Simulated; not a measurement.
# Ga3Ni5, r2SCAN: a self-consistent calculation at fixed positions

Program: an electronic-structure code (development build), plane waves with its own PAW datasets. The cell matches entry 1523251 of the Crystallography Open Database, at 1.037 times its volume per atom.

## Input

Lengths are in Å, energies in eV and positions fractional. Keys for the starting density, mixing and convergence are left out.

```yaml
crystal:
  lattice:
    - [3.81047, 3.400578, 0.0]
    - [3.81047, -3.400578, 0.0]
    - [0.0, 0.0, -3.81553]
  atoms:
    - { symbol: Ga, position: [0.264, 0.264, 0.5] }
    - { symbol: Ga, position: [0.736, 0.736, 0.5] }
    - { symbol: Ga, position: [0.0, 0.0, 0.0] }
    - { symbol: Ni, position: [0.242, 0.758, 0.5] }
    - { symbol: Ni, position: [0.758, 0.242, 0.5] }
    - { symbol: Ni, position: [0.5, 0.5, 0.0] }
    - { symbol: Ni, position: [0.5, 0.0, 0.0] }
    - { symbol: Ni, position: [0.0, 0.5, 0.0] }
kpoints:
  mp_grid: { grid: [4, 4, 5], shift: [0.5, 0.5, 0.0] }
magnetization:
  spin_polarized: false
scf:
  occupations: { method: fermi_dirac, width: 0.1049 }
  lower_state_search: "off"
hamiltonian:
  pseudopotentials: { kind: paw }
  xc: r2scan
basis:
  ecutwfc: 500
```

## Result

- Free energy: -40599.7779 eV per cell, -5074.9722 eV per atom (its zero depends on the PAW datasets)
- Energy extrapolated to zero smearing: -40599.7031 eV per cell
- Valence electrons: 129
- k-points at the start of the run: 18
- Spin: not polarised

Electrons near each atom are the smooth valence density's integral over a sphere (radii in Å: Ga 1.40, Ni 1.38). The spheres may overlap, only waves up to 11 Å⁻¹ are summed, and the values aren't ionic charges.

| Atom | Electrons |
|---|---|
| Ga 1 | 12.30 |
| Ga 2 | 12.30 |
| Ga 3 | 12.30 |
| Ni 4 | 17.78 |
| Ni 5 | 17.78 |
| Ni 6 | 17.75 |
| Ni 7 | 17.79 |
| Ni 8 | 17.79 |

Long-wave Fourier components of the smooth valence density, as its integral over the cell times exp(-iG·r), in electrons:

| h k l | d, Å | Re | Im |
|---|---|---|---|
| 0 1 0 | 5.074 | -5.36 | 0.00 |
| 1 0 0 | 5.074 | -5.36 | 0.00 |
| 0 0 1 | 3.816 | 4.88 | 0.00 |
| 1 1 0 | 3.811 | 5.20 | 0.00 |
| 1 -1 0 | 3.401 | -14.1 | 0.00 |
| 0 1 1 | 3.050 | -4.36 | 0.00 |
| 0 1 -1 | 3.050 | -4.36 | 0.00 |
| 1 0 1 | 3.050 | -4.36 | 0.00 |
| 1 0 -1 | 3.050 | -4.36 | 0.00 |
| 1 1 1 | 2.696 | -13.4 | 0.00 |
| 1 1 -1 | 2.696 | -13.4 | 0.00 |
| 1 -1 1 | 2.539 | 4.09 | 0.00 |
| 1 -1 -1 | 2.539 | 4.09 | 0.00 |
| 0 2 0 | 2.537 | 4.60 | 0.00 |

This state isn't known to be the ground state.
